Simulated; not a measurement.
# Si4Ta4Ir4, a composed functional: a self-consistent calculation at fixed positions

Program: an electronic-structure code (development build), plane waves with its own PAW datasets. The cell matches entry 7222613 of the Crystallography Open Database, at 1.029 times its volume per atom.

## Input

Lengths are in Å, energies in eV and positions fractional. Keys for the starting density, mixing and convergence are left out.

```yaml
crystal:
  lattice:
    - [6.44254146, 0.0, 0.0]
    - [0.0, 3.82336278, 0.0]
    - [0.0, 0.0, 7.3377792]
  atoms:
    - { symbol: Si, position: [0.7327, 0.25, 0.3772] }
    - { symbol: Si, position: [0.7673, 0.75, 0.8772] }
    - { symbol: Si, position: [0.2327, 0.25, 0.1228] }
    - { symbol: Si, position: [0.2673, 0.75, 0.6228] }
    - { symbol: Ta, position: [0.97618, 0.25, 0.6721] }
    - { symbol: Ta, position: [0.52382, 0.75, 0.1721] }
    - { symbol: Ta, position: [0.47618, 0.25, 0.8279] }
    - { symbol: Ta, position: [0.02382, 0.75, 0.3279] }
    - { symbol: Ir, position: [0.35459, 0.25, 0.43558] }
    - { symbol: Ir, position: [0.14541, 0.75, 0.93558] }
    - { symbol: Ir, position: [0.85459, 0.25, 0.06442] }
    - { symbol: Ir, position: [0.64541, 0.75, 0.56442] }
kpoints:
  mp_grid: { grid: [3, 5, 3], shift: [0.0, 0.0, 0.0] }
magnetization:
  spin_polarized: false
scf:
  occupations: { method: fermi_dirac }
  lower_state_search: "off"
hamiltonian:
  pseudopotentials: { kind: paw }
  xc: { exchange: r2scan, correlation: pbe }
basis:
  ecutwfc: 500
```

## Result

- Free energy: -90121.9268 eV per cell, -7510.1606 eV per atom (its zero depends on the PAW datasets)
- Energy extrapolated to zero smearing: -90121.8795 eV per cell
- Valence electrons: 136
- k-points at the start of the run: 12
- Spin: not polarised

Electrons near each atom are the smooth valence density's integral over a sphere (radii in Å: Si 1.40, Ta 1.40, Ir 1.40). The spheres may overlap, only waves up to 11 Å⁻¹ are summed, and the values aren't ionic charges.

| Atom | Electrons |
|---|---|
| Si 1 | 4.20 |
| Si 2 | 4.20 |
| Si 3 | 4.20 |
| Si 4 | 4.20 |
| Ta 5 | 11.10 |
| Ta 6 | 11.10 |
| Ta 7 | 11.10 |
| Ta 8 | 11.10 |
| Ir 9 | 16.36 |
| Ir 10 | 16.36 |
| Ir 11 | 16.36 |
| Ir 12 | 16.36 |

Long-wave Fourier components of the smooth valence density, as its integral over the cell times exp(-iG·r), in electrons:

| h k l | d, Å | Re | Im |
|---|---|---|---|
| 1 0 1 | 4.841 | 13.4 | 0.00 |
| 1 0 -1 | 4.841 | 13.4 | 0.00 |
| 0 0 2 | 3.669 | 15.0 | 0.00 |
| 0 1 1 | 3.391 | 4.59 | 0.00 |
| 0 1 -1 | 3.391 | -4.59 | 0.00 |
| 2 0 0 | 3.221 | 11.0 | 0.00 |
| 1 0 2 | 3.188 | 22.6 | 0.00 |
| 1 0 -2 | 3.188 | -22.6 | 0.00 |
| 1 1 1 | 3.001 | 24.1 | 0.00 |
| 1 1 -1 | 3.001 | 24.1 | 0.00 |
| 1 -1 1 | 3.001 | -24.1 | 0.00 |
| 1 -1 -1 | 3.001 | -24.1 | 0.00 |
| 2 0 1 | 2.950 | 7.75 | 0.00 |
| 2 0 -1 | 2.950 | -7.75 | 0.00 |

This state isn't known to be the ground state.
